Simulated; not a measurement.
# Rh4Tb2, a composed functional: a self-consistent calculation at fixed positions

Program: an electronic-structure code (development build), plane waves with its own PAW datasets. The cell matches entry 1537881 of the Crystallography Open Database, at 0.994 times its volume per atom.

## Input

Lengths are in Å, energies in eV and positions fractional. Keys for the starting density, mixing and convergence are left out.

```yaml
crystal:
  lattice:
    - [0.0, 3.737919, 3.737919]
    - [3.737919, 0.0, 3.737919]
    - [3.737919, 3.737919, 0.0]
  atoms:
    - { symbol: Rh, position: [0.625, 0.625, 0.625] }
    - { symbol: Rh, position: [0.125, 0.625, 0.625] }
    - { symbol: Rh, position: [0.625, 0.625, 0.125] }
    - { symbol: Rh, position: [0.625, 0.125, 0.625] }
    - { symbol: Tb, position: [0.0, 0.0, 0.0] }
    - { symbol: Tb, position: [0.25, 0.25, 0.25] }
kpoints:
  mp_grid: { grid: [3, 3, 3], shift: [0, 0, 0] }
magnetization:
  spin_polarized: false
scf:
  occupations: { method: fermi_dirac }
hamiltonian:
  pseudopotentials: { kind: paw }
  xc: { preset: r2scan0, exx: 0.121 }
basis:
  ecutwfc: 500
```

## Result

The hybrid ran on the mesh above. Its free energy and density were then corrected to a 4×4×4 mesh, by adding the change that an r2SCAN run showed between the two meshes.

- Free energy: -45560.9283 eV per cell, -7593.4880 eV per atom (its zero depends on the PAW datasets)
- Valence electrons: 106
- Spin: not polarised

Electrons near each atom are the smooth valence density's integral over a sphere (radii in Å: Rh 1.40, Tb 1.40). The spheres may overlap, only waves up to 11 Å⁻¹ are summed, and the values aren't ionic charges.

| Atom | Electrons |
|---|---|
| Rh 1 | 16.49 |
| Rh 2 | 16.49 |
| Rh 3 | 16.49 |
| Rh 4 | 16.49 |
| Tb 5 | 16.82 |
| Tb 6 | 16.82 |

Long-wave Fourier components of the smooth valence density, as its integral over the cell times exp(-iG·r), in electrons:

| h k l | d, Å | Re | Im |
|---|---|---|---|
| 0 0 1 | 4.316 | -4.68 | 4.68 |
| 0 1 0 | 4.316 | -4.68 | 4.68 |
| 1 0 0 | 4.316 | -4.68 | 4.68 |
| 1 1 1 | 4.316 | -4.68 | -4.68 |
| 0 1 -1 | 2.643 | 20.5 | 0.00 |
| 1 0 -1 | 2.643 | 20.5 | 0.00 |
| 1 1 2 | 2.643 | 20.5 | 0.00 |
| 1 2 1 | 2.643 | 20.5 | 0.00 |
| 1 -1 0 | 2.643 | 20.5 | 0.00 |
| 2 1 1 | 2.643 | 20.5 | 0.00 |
| 0 1 2 | 2.254 | 20.0 | 20.0 |
| 0 2 1 | 2.254 | 20.0 | 20.0 |
| 1 0 2 | 2.254 | 20.0 | 20.0 |
| 1 1 -1 | 2.254 | 20.0 | -20.0 |

This state isn't known to be the ground state.
